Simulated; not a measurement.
# HfGe6Fe6, r2SCAN: a self-consistent calculation at fixed positions

Program: an electronic-structure code (development build), plane waves with its own PAW datasets. The cell is a slab in vacuum. It was generated, and needn't be a real material.

## Input

Lengths are in Å, energies in eV and positions fractional. Keys for the starting density, mixing and convergence are left out.

```yaml
crystal:
  lattice:
    - [9.372386, 0.0, 0.0]
    - [-1.462053, -4.887081, 0.0]
    - [0.0, 0.0, 20.16183242]
  atoms:
    - { symbol: Hf, position: [0.011326, 0.987464, 0.42158866] }
    - { symbol: Ge, position: [0.696887, 0.269097, 0.57841134] }
    - { symbol: Ge, position: [0.559764, 0.221141, 0.44385676] }
    - { symbol: Ge, position: [0.080601, 0.534814, 0.47318363] }
    - { symbol: Ge, position: [0.165631, 0.006915, 0.54390709] }
    - { symbol: Ge, position: [0.491975, 0.670873, 0.52877288] }
    - { symbol: Ge, position: [0.751167, 0.784557, 0.48411396] }
    - { symbol: Fe, position: [0.330711, 0.913576, 0.46488963] }
    - { symbol: Fe, position: [0.313398, 0.38253, 0.45795583] }
    - { symbol: Fe, position: [0.41199, 0.150022, 0.57216856] }
    - { symbol: Fe, position: [0.840121, 0.409384, 0.45299254] }
    - { symbol: Fe, position: [0.937576, 0.195225, 0.55638928] }
    - { symbol: Fe, position: [0.934409, 0.670651, 0.56252277] }
kpoints:
  mp_grid: { grid: [2, 4, 1], shift: [0.5, 0.5, 0.0] }
magnetization:
  spin_polarized: false
scf:
  occupations: { method: fermi_dirac }
  lower_state_search: "off"
hamiltonian:
  pseudopotentials: { kind: paw }
  xc: r2scan
efield:
  axis: 3
  dipole_correction: true
  amplitude: 0.184
basis:
  ecutwfc: 500
```

## Result

- Free energy: -68449.8321 eV per cell, -5265.3717 eV per atom (its zero depends on the PAW datasets)
- Energy extrapolated to zero smearing: -68449.4742 eV per cell
- Valence electrons: 206
- k-points at the start of the run: 4
- Spin: not polarised

Electrons near each atom are the smooth valence density's integral over a sphere (radii in Å: Hf 1.40, Ge 1.40, Fe 1.40). The spheres may overlap, only waves up to 11 Å⁻¹ are summed, and the values aren't ionic charges.

| Atom | Electrons |
|---|---|
| Hf 1 | 23.78 |
| Ge 2 | 12.78 |
| Ge 3 | 12.85 |
| Ge 4 | 13.38 |
| Ge 5 | 13.26 |
| Ge 6 | 12.93 |
| Ge 7 | 13.07 |
| Fe 8 | 15.85 |
| Fe 9 | 15.62 |
| Fe 10 | 15.47 |
| Fe 11 | 15.82 |
| Fe 12 | 15.64 |
| Fe 13 | 15.74 |

Long-wave Fourier components of the smooth valence density, as its integral over the cell times exp(-iG·r), in electrons:

| h k l | d, Å | Re | Im |
|---|---|---|---|
| 0 0 1 | 20.162 | -192 | -1.58 |
| 0 0 2 | 10.081 | 154 | 3.47 |
| 1 0 0 | 8.979 | 22.9 | -0.24 |
| 1 0 1 | 8.203 | -25.5 | -5.15 |
| 1 0 -1 | 8.203 | -15.0 | 7.45 |
| 0 0 3 | 6.721 | -100 | -5.94 |
| 1 0 2 | 6.705 | 22.4 | 6.44 |
| 1 0 -2 | 6.705 | 4.21 | -13.4 |
| 1 0 3 | 5.380 | -14.7 | -3.04 |
| 1 0 -3 | 5.380 | 6.82 | 15.7 |
| 0 0 4 | 5.040 | 43.8 | 9.19 |
| 1 -1 0 | 4.926 | 1.19 | -32.7 |
| 0 1 0 | 4.887 | 15.4 | -19.4 |
| 1 -1 1 | 4.785 | 3.05 | 21.4 |

This state isn't known to be the ground state.
